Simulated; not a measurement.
# Cr2O2Br2, r2SCAN +U with spin-orbit coupling: a self-consistent calculation at fixed positions

Program: an electronic-structure code (development build), plane waves with its own PAW datasets. The cell matches entry 1534386 of the Crystallography Open Database, at 0.989 times its volume per atom.

## Input

Lengths are in Å, energies in eV and positions fractional. Keys for the starting density, mixing and convergence are left out.

```yaml
crystal:
  lattice:
    - [3.848272, 0.0, 0.0]
    - [0.0, 3.219678, 0.0]
    - [0.0, 0.0, 8.328127]
  atoms:
    - { symbol: Cr, position: [0.25, 0.25, 0.102], spin: 3, spin_axis: [0.0, 0.0, 1.0] }
    - { symbol: Cr, position: [0.75, 0.75, 0.898], spin: 3, spin_axis: [0.0, 0.0, 1.0] }
    - { symbol: O, position: [0.25, 0.75, 0.965] }
    - { symbol: O, position: [0.75, 0.25, 0.035] }
    - { symbol: Br, position: [0.25, 0.75, 0.32] }
    - { symbol: Br, position: [0.75, 0.25, 0.68] }
kpoints:
  mp_grid: { grid: [5, 6, 2], shift: [0.0, 0.0, 0.5] }
magnetization:
  noncollinear: true
  spin_orbit: true
scf:
  occupations: { method: fermi_dirac, width: 0.1028 }
hamiltonian:
  pseudopotentials: { kind: paw_fr }
  xc: r2scan
  hubbard:
    projectors: all-electron-ortho-atomic
    sites: [{ species: Cr, l: d, u_eff: 3.09 }]
basis:
  ecutwfc: 500
```

## Result

- Free energy: -13481.2295 eV per cell, -2246.8716 eV per atom (its zero depends on the PAW datasets)
- Energy extrapolated to zero smearing: -13481.2295 eV per cell
- Valence electrons: 54
- k-points at the start of the run: 12
- Spin: spinor wavefunctions
- Total spin moment of the cell: about (0.0, 0.0, 6.0) μB

Electrons near each atom are the smooth valence density's integral over a sphere (radii in Å: Cr 1.40, O 0.95, Br 1.40). The spheres may overlap, only waves up to 11 Å⁻¹ are summed, and the values aren't ionic charges. The spin moments are the program's own, under a smooth weight round each atom that overlaps its neighbours', so an atom can show some of a neighbour's spin and they needn't add up to the total.

| Atom | Electrons | Spin moment (x, y, z), μB |
|---|---|---|
| Cr 1 | 13.82 | 0.00, 0.00, 2.70 |
| Cr 2 | 13.82 | 0.00, 0.00, 2.70 |
| O 3 | 5.84 | 0.00, 0.00, 0.47 |
| O 4 | 5.84 | 0.00, 0.00, 0.47 |
| Br 5 | 6.24 | 0.00, 0.00, 0.01 |
| Br 6 | 6.24 | 0.00, 0.00, 0.01 |

Eigenvalues of the Hubbard occupation matrices (spin and orbital together):

- Cr 1 3d: 0.07 0.08 0.08 0.21 0.25 0.32 0.38 0.98 0.99 0.99
- Cr 2 3d: 0.07 0.08 0.08 0.21 0.25 0.32 0.38 0.98 0.99 0.99

Long-wave Fourier components of the smooth valence density, as its integral over the cell times exp(-iG·r), in electrons:

| h k l | d, Å | Re | Im |
|---|---|---|---|
| 0 0 1 | 8.328 | 26.9 | 0.00 |
| 0 0 2 | 4.164 | 9.88 | 0.00 |
| 1 0 1 | 3.493 | -16.5 | 0.00 |
| 1 0 -1 | 3.493 | 16.5 | 0.00 |
| 0 1 1 | 3.003 | -7.75 | 0.00 |
| 0 1 -1 | 3.003 | 7.75 | 0.00 |
| 1 0 2 | 2.826 | -9.59 | 0.00 |
| 1 0 -2 | 2.826 | 9.59 | 0.00 |
| 0 0 3 | 2.776 | 5.48 | 0.00 |
| 0 1 2 | 2.547 | -22.3 | 0.00 |
| 0 1 -2 | 2.547 | 22.3 | 0.00 |
| 1 1 0 | 2.469 | -4.68 | 0.00 |
| 1 -1 0 | 2.469 | 4.68 | 0.00 |
| 1 1 1 | 2.368 | -6.51 | 0.00 |

This state isn't known to be the ground state.
